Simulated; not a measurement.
# Na2Be2As, PBEsol: a self-consistent calculation at fixed positions

Program: an electronic-structure code (development build), plane waves with its own PAW datasets. The cell is a crystal's, with a point defect. It was generated, and needn't be a real material.

## Input

Lengths are in Å, energies in eV and positions fractional. Keys for the starting density, mixing and convergence are left out.

```yaml
crystal:
  lattice:
    - [3.650823, -0.070008, 0.038391]
    - [-1.88604, 3.318964, -0.036372]
    - [0.089928, -0.04646, 8.84126]
  atoms:
    - { symbol: Na, position: [0.989186, 0.985231, 0.995319] }
    - { symbol: Na, position: [0.003688, 0.000492, 0.505331] }
    - { symbol: Be, position: [0.349449, 0.682413, 0.747753] }
    - { symbol: Be, position: [0.66134, 0.338862, 0.253227] }
    - { symbol: As, position: [0.688007, 0.351224, 0.750535] }
kpoints:
  mp_grid: { grid: [6, 6, 2], shift: [0.5, 0.5, 0.0] }
magnetization:
  spin_polarized: false
scf:
  occupations: { method: gaussian, width: 0.0348 }
  lower_state_search: "off"
hamiltonian:
  pseudopotentials: { kind: paw }
  xc: pbesol
basis:
  ecutwfc: 420
```

## Result

- Free energy: -7943.9724 eV per cell, -1588.7945 eV per atom (its zero depends on the PAW datasets)
- Energy extrapolated to zero smearing: -7943.9723 eV per cell
- Valence electrons: 37
- k-points at the start of the run: 36
- Spin: not polarised

Electrons near each atom are the smooth valence density's integral over a sphere (radii in Å: Na 1.40, Be 1.31, As 1.40). The spheres may overlap, only waves up to 11 Å⁻¹ are summed, and the values aren't ionic charges.

| Atom | Electrons |
|---|---|
| Na 1 | 8.29 |
| Na 2 | 8.30 |
| Be 3 | 2.25 |
| Be 4 | 1.14 |
| As 5 | 14.38 |

Long-wave Fourier components of the smooth valence density, as its integral over the cell times exp(-iG·r), in electrons:

| h k l | d, Å | Re | Im |
|---|---|---|---|
| 0 0 1 | 8.839 | -0.01 | 14.8 |
| 0 0 2 | 4.420 | 0.48 | 0.04 |
| 0 1 0 | 3.282 | 6.77 | -7.85 |
| 1 -1 0 | 3.241 | 7.62 | -9.28 |
| 1 0 0 | 3.139 | 8.98 | 9.82 |
| 0 1 -1 | 3.087 | -7.41 | 6.34 |
| 0 1 1 | 3.067 | 7.31 | -5.08 |
| 1 -1 1 | 3.066 | 7.91 | -5.07 |
| 1 -1 -1 | 3.020 | -7.88 | 4.90 |
| 1 0 1 | 2.970 | -8.58 | -2.85 |
| 0 0 3 | 2.946 | -0.04 | -8.88 |
| 1 0 -1 | 2.946 | 8.51 | 4.09 |
| 0 1 -2 | 2.648 | 18.3 | 7.87 |
| 1 -1 2 | 2.643 | 17.7 | 7.33 |

This state isn't known to be the ground state.
